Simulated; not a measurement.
# S4Na4K4, r2SCAN: a self-consistent calculation at fixed positions

Program: an electronic-structure code (development build), plane waves with its own PAW datasets. The cell is a known structure type with other elements put in, at an estimated volume. It was generated, and needn't be a real material.

## Input

Lengths are in Å, energies in eV and positions fractional. Keys for the starting density, mixing and convergence are left out.

```yaml
crystal:
  lattice:
    - [7.841371, 0.0, 0.0]
    - [0.0, 4.684594, 0.0]
    - [0.0, 0.0, 8.413209]
  atoms:
    - { symbol: S, position: [0.2214, 0.25, 0.3956] }
    - { symbol: S, position: [0.2786, 0.75, 0.8956] }
    - { symbol: S, position: [0.7214, 0.25, 0.1044] }
    - { symbol: S, position: [0.7786, 0.75, 0.6044] }
    - { symbol: Na, position: [0.353, 0.25, 0.0757] }
    - { symbol: Na, position: [0.147, 0.75, 0.5757] }
    - { symbol: Na, position: [0.853, 0.25, 0.4243] }
    - { symbol: Na, position: [0.647, 0.75, 0.9243] }
    - { symbol: K, position: [0.4867, 0.25, 0.6847] }
    - { symbol: K, position: [0.0133, 0.75, 0.1847] }
    - { symbol: K, position: [0.9867, 0.25, 0.8153] }
    - { symbol: K, position: [0.5133, 0.75, 0.3153] }
kpoints:
  mp_grid: { grid: [3, 4, 2], shift: [0.5, 0.5, 0.0] }
magnetization:
  spin_polarized: false
scf:
  occupations: { method: fermi_dirac }
  lower_state_search: "off"
hamiltonian:
  pseudopotentials: { kind: paw }
  xc: r2scan
basis:
  ecutwfc: 500
```

## Result

- Free energy: -15763.1503 eV per cell, -1313.5959 eV per atom (its zero depends on the PAW datasets)
- Energy extrapolated to zero smearing: -15763.1503 eV per cell
- Valence electrons: 96
- k-points at the start of the run: 8
- Spin: not polarised

Electrons near each atom are the smooth valence density's integral over a sphere (radii in Å: S 1.32, Na 1.40, K 1.40). The spheres may overlap, only waves up to 11 Å⁻¹ are summed, and the values aren't ionic charges.

| Atom | Electrons |
|---|---|
| S 1 | 5.29 |
| S 2 | 5.29 |
| S 3 | 5.29 |
| S 4 | 5.29 |
| Na 5 | 8.29 |
| Na 6 | 8.29 |
| Na 7 | 8.29 |
| Na 8 | 8.29 |
| K 9 | 7.84 |
| K 10 | 7.84 |
| K 11 | 7.84 |
| K 12 | 7.84 |

Long-wave Fourier components of the smooth valence density, as its integral over the cell times exp(-iG·r), in electrons:

| h k l | d, Å | Re | Im |
|---|---|---|---|
| 1 0 1 | 5.736 | -8.43 | 0.00 |
| 1 0 -1 | 5.736 | -8.43 | 0.00 |
| 0 0 2 | 4.207 | 4.15 | 0.00 |
| 0 1 1 | 4.093 | -0.51 | 0.00 |
| 0 1 -1 | 4.093 | 0.51 | 0.00 |
| 2 0 0 | 3.921 | 1.46 | 0.00 |
| 1 0 2 | 3.707 | -5.90 | 0.00 |
| 1 0 -2 | 3.707 | 5.90 | 0.00 |
| 1 1 1 | 3.628 | -8.14 | 0.00 |
| 1 1 -1 | 3.628 | -8.14 | 0.00 |
| 1 -1 1 | 3.628 | 8.14 | 0.00 |
| 1 -1 -1 | 3.628 | 8.14 | 0.00 |
| 2 0 1 | 3.554 | 5.91 | 0.00 |
| 2 0 -1 | 3.554 | -5.91 | 0.00 |

This state isn't known to be the ground state.
